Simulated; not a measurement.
# Dy2SrRh2, PBE: a self-consistent calculation at fixed positions

Program: an electronic-structure code (development build), plane waves with its own PAW datasets. The cell is a known structure type with other elements put in, at an estimated volume. It was generated, and needn't be a real material.

## Input

Lengths are in Å, energies in eV and positions fractional. Keys for the starting density, mixing and convergence are left out.

```yaml
crystal:
  lattice:
    - [0.0, 4.32904133, 0.0]
    - [4.32904133, 0.0, 0.0]
    - [2.16452066, 2.16452066, -5.97618046]
  atoms:
    - { symbol: Dy, position: [0.375, 0.375, 0.25] }
    - { symbol: Dy, position: [0.625, 0.625, 0.75] }
    - { symbol: Sr, position: [0.0, 0.0, 0.0] }
    - { symbol: Rh, position: [0.75, 0.25, 0.5] }
    - { symbol: Rh, position: [0.25, 0.75, 0.5] }
kpoints:
  mp_grid: { grid: [5, 5, 3], shift: [0.0, 0.0, 0.0] }
magnetization:
  spin_polarized: true
scf:
  occupations: { method: fermi_dirac, width: 0.0749 }
hamiltonian:
  pseudopotentials: { kind: paw }
  xc: pbe
basis:
  ecutwfc: 420
```

## Result

- Free energy: -37561.0736 eV per cell, -7512.2147 eV per atom (its zero depends on the PAW datasets)
- Energy extrapolated to zero smearing: -37560.9728 eV per cell
- Valence electrons: 84
- k-points at the start of the run: 38 (the crystal's symmetry wasn't imposed)
- Spin: collinear
- Total spin moment of the cell: about 9.6 μB

Electrons near each atom are the smooth valence density's integral over a sphere (radii in Å: Dy 1.40, Sr 1.40, Rh 1.40). The spheres may overlap, only waves up to 11 Å⁻¹ are summed, and the values aren't ionic charges. The spin moments are the program's own, from other spheres that don't overlap.

| Atom | Electrons | Spin moment, μB |
|---|---|---|
| Dy 1 | 18.23 | 4.68 |
| Dy 2 | 18.23 | 4.68 |
| Sr 3 | 8.13 | 0.00 |
| Rh 4 | 16.39 | 0.04 |
| Rh 5 | 16.39 | 0.04 |

Long-wave Fourier components of the smooth valence density, as its integral over the cell times exp(-iG·r), in electrons:

| h k l | d, Å | Re | Im |
|---|---|---|---|
| 0 0 1 | 5.976 | -22.3 | 0.00 |
| 0 1 0 | 4.070 | -15.1 | 0.00 |
| 1 0 0 | 4.070 | -15.1 | 0.00 |
| 0 1 1 | 4.070 | -15.1 | 0.00 |
| 1 0 1 | 4.070 | -15.1 | 0.00 |
| 1 1 1 | 3.061 | 8.37 | 0.00 |
| 1 -1 0 | 3.061 | 8.36 | 0.00 |
| 0 0 2 | 2.988 | 0.82 | 0.00 |
| 0 1 -1 | 2.932 | 22.0 | 0.00 |
| 1 0 -1 | 2.932 | 22.0 | 0.00 |
| 0 1 2 | 2.932 | 22.0 | 0.00 |
| 1 0 2 | 2.932 | 22.0 | 0.00 |
| 1 1 0 | 2.724 | 23.7 | 0.00 |
| 1 -1 1 | 2.724 | 23.7 | 0.00 |

This state isn't known to be the ground state. An open f shell has many self-consistent states, and a run often ends in a higher one.
